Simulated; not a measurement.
# Zn2Eu2Ba2, a composed functional: a self-consistent calculation at fixed positions

Program: an electronic-structure code (development build), plane waves with its own PAW datasets. The cell is a known structure type with other elements put in, at an estimated volume. It was generated, and needn't be a real material.

## Input

Lengths are in Å, energies in eV and positions fractional. Keys for the starting density, mixing and convergence are left out.

```yaml
crystal:
  lattice:
    - [4.814664, 0.0, 0.0]
    - [-2.407332, 4.169624, 0.0]
    - [0.0, 0.0, 9.74967]
  atoms:
    - { symbol: Zn, position: [0.3333, 0.6667, 0.75] }
    - { symbol: Zn, position: [0.6666, 0.3333, 0.25] }
    - { symbol: Eu, position: [0.3333, 0.6667, 0.25] }
    - { symbol: Eu, position: [0.6666, 0.3333, 0.75] }
    - { symbol: Ba, position: [0.0, 0.0, 0.0] }
    - { symbol: Ba, position: [0.0, 0.0, 0.5] }
kpoints:
  mp_grid: { grid: [4, 4, 2], shift: [0.0, 0.0, 0.5] }
magnetization:
  spin_polarized: false
scf:
  occupations: { method: fermi_dirac }
  lower_state_search: "off"
hamiltonian:
  pseudopotentials: { kind: paw }
  xc:
    exchange: { pbe: { weight: 1.0, kappa: 0.589, mu: 0.2027 } }
    correlation: pbe
basis:
  ecutwfc: 420
```

## Result

- Free energy: -35938.9599 eV per cell, -5989.8266 eV per atom (its zero depends on the PAW datasets)
- Energy extrapolated to zero smearing: -35938.0397 eV per cell
- Valence electrons: 78
- k-points at the start of the run: 7
- Spin: not polarised

Electrons near each atom are the smooth valence density's integral over a sphere (radii in Å: Zn 1.40, Eu 1.40, Ba 1.40). The spheres may overlap, only waves up to 11 Å⁻¹ are summed, and the values aren't ionic charges.

| Atom | Electrons |
|---|---|
| Zn 1 | 11.30 |
| Zn 2 | 11.30 |
| Eu 3 | 14.85 |
| Eu 4 | 14.85 |
| Ba 5 | 7.41 |
| Ba 6 | 7.41 |

Long-wave Fourier components of the smooth valence density, as its integral over the cell times exp(-iG·r), in electrons:

| h k l | d, Å | Re | Im |
|---|---|---|---|
| 0 0 2 | 4.875 | -34.6 | 0.00 |
| 0 1 0 | 4.170 | -11.1 | 0.00 |
| 1 0 0 | 4.170 | -11.1 | -0.01 |
| 1 -1 0 | 4.170 | -11.1 | -0.01 |
| 0 1 1 | 3.834 | 3.41 | 0.00 |
| 0 1 -1 | 3.834 | -3.41 | 0.00 |
| 1 0 1 | 3.834 | -3.41 | 0.00 |
| 1 0 -1 | 3.834 | 3.41 | 0.00 |
| 1 -1 1 | 3.834 | 3.41 | 0.00 |
| 1 -1 -1 | 3.834 | -3.41 | 0.00 |
| 0 1 2 | 3.169 | 26.1 | 0.00 |
| 0 1 -2 | 3.169 | 26.1 | 0.00 |
| 1 0 2 | 3.169 | 26.1 | 0.01 |
| 1 0 -2 | 3.169 | 26.1 | 0.01 |

This state isn't known to be the ground state.
